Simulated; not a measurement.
# Na2As4In2K4, PBEsol: a self-consistent calculation at fixed positions

Program: an electronic-structure code (development build), plane waves with its own PAW datasets. The cell is strained, with displaced atoms. It was generated, and needn't be a real material.

## Input

Lengths are in Å, energies in eV and positions fractional. Keys for the starting density, mixing and convergence are left out.

```yaml
crystal:
  lattice:
    - [-0.063258, 0.047342, 7.013512]
    - [6.892804, 0.014621, -0.063146]
    - [3.494537, 7.816217, -3.484977]
  atoms:
    - { symbol: Na, position: [0.247545, 0.986839, 0.01033] }
    - { symbol: Na, position: [0.691428, 0.006508, 0.966611] }
    - { symbol: As, position: [0.594204, 0.573713, 0.212596] }
    - { symbol: As, position: [0.403786, 0.407273, 0.808366] }
    - { symbol: As, position: [0.884128, 0.820832, 0.77293] }
    - { symbol: As, position: [0.107145, 0.190936, 0.201985] }
    - { symbol: In, position: [0.7382, 0.478672, 0.982414] }
    - { symbol: In, position: [0.248357, 0.496832, 0.020015] }
    - { symbol: K, position: [0.876711, 0.409858, 0.654587] }
    - { symbol: K, position: [0.163567, 0.590183, 0.340607] }
    - { symbol: K, position: [0.676327, 0.079317, 0.322658] }
    - { symbol: K, position: [0.330327, 0.929538, 0.662683] }
kpoints:
  mp_grid: { grid: [3, 3, 3], shift: [0.5, 0.5, 0.5] }
magnetization:
  spin_polarized: false
scf:
  occupations: { method: methfessel_paxton, width: 0.0135 }
  lower_state_search: "off"
hamiltonian:
  pseudopotentials: { kind: paw }
  xc: pbesol
basis:
  ecutwfc: 420
```

## Result

- Free energy: -39323.5994 eV per cell, -3276.9666 eV per atom (its zero depends on the PAW datasets)
- Energy extrapolated to zero smearing: -39323.5994 eV per cell
- Valence electrons: 140
- k-points at the start of the run: 14
- Spin: not polarised

Electrons near each atom are the smooth valence density's integral over a sphere (radii in Å: Na 1.40, As 1.40, In 1.40, K 1.40). The spheres may overlap, only waves up to 11 Å⁻¹ are summed, and the values aren't ionic charges.

| Atom | Electrons |
|---|---|
| Na 1 | 8.27 |
| Na 2 | 8.27 |
| As 3 | 13.98 |
| As 4 | 14.08 |
| As 5 | 13.89 |
| As 6 | 13.99 |
| In 7 | 11.48 |
| In 8 | 11.50 |
| K 9 | 7.82 |
| K 10 | 7.82 |
| K 11 | 7.84 |
| K 12 | 7.82 |

Long-wave Fourier components of the smooth valence density, as the integral over the cell of the density times exp(-iG·r), in electrons:

| h k l | d, Å | Re | Im |
|---|---|---|---|
| 0 0 1 | 7.832 | 38.2 | 0.48 |
| 1 0 0 | 6.433 | -2.97 | -1.14 |
| 1 0 -1 | 6.368 | -1.90 | -2.82 |
| 0 1 1 | 6.319 | -20.6 | -0.97 |
| 0 1 0 | 6.298 | -18.1 | -3.54 |
| 1 -1 -1 | 4.961 | 0.66 | -0.30 |
| 1 1 0 | 4.871 | 2.24 | 0.84 |
| 1 0 1 | 4.215 | -11.1 | -1.18 |
| 1 -1 0 | 4.203 | 19.7 | 0.99 |
| 1 -1 -2 | 4.179 | -27.1 | -1.49 |
| 0 1 2 | 4.171 | -0.90 | -2.77 |
| 1 0 -2 | 4.161 | 4.53 | 3.29 |
| 1 1 1 | 4.160 | -19.2 | -3.55 |
| 0 1 -1 | 4.153 | 1.75 | -7.27 |

This state isn't known to be the ground state.
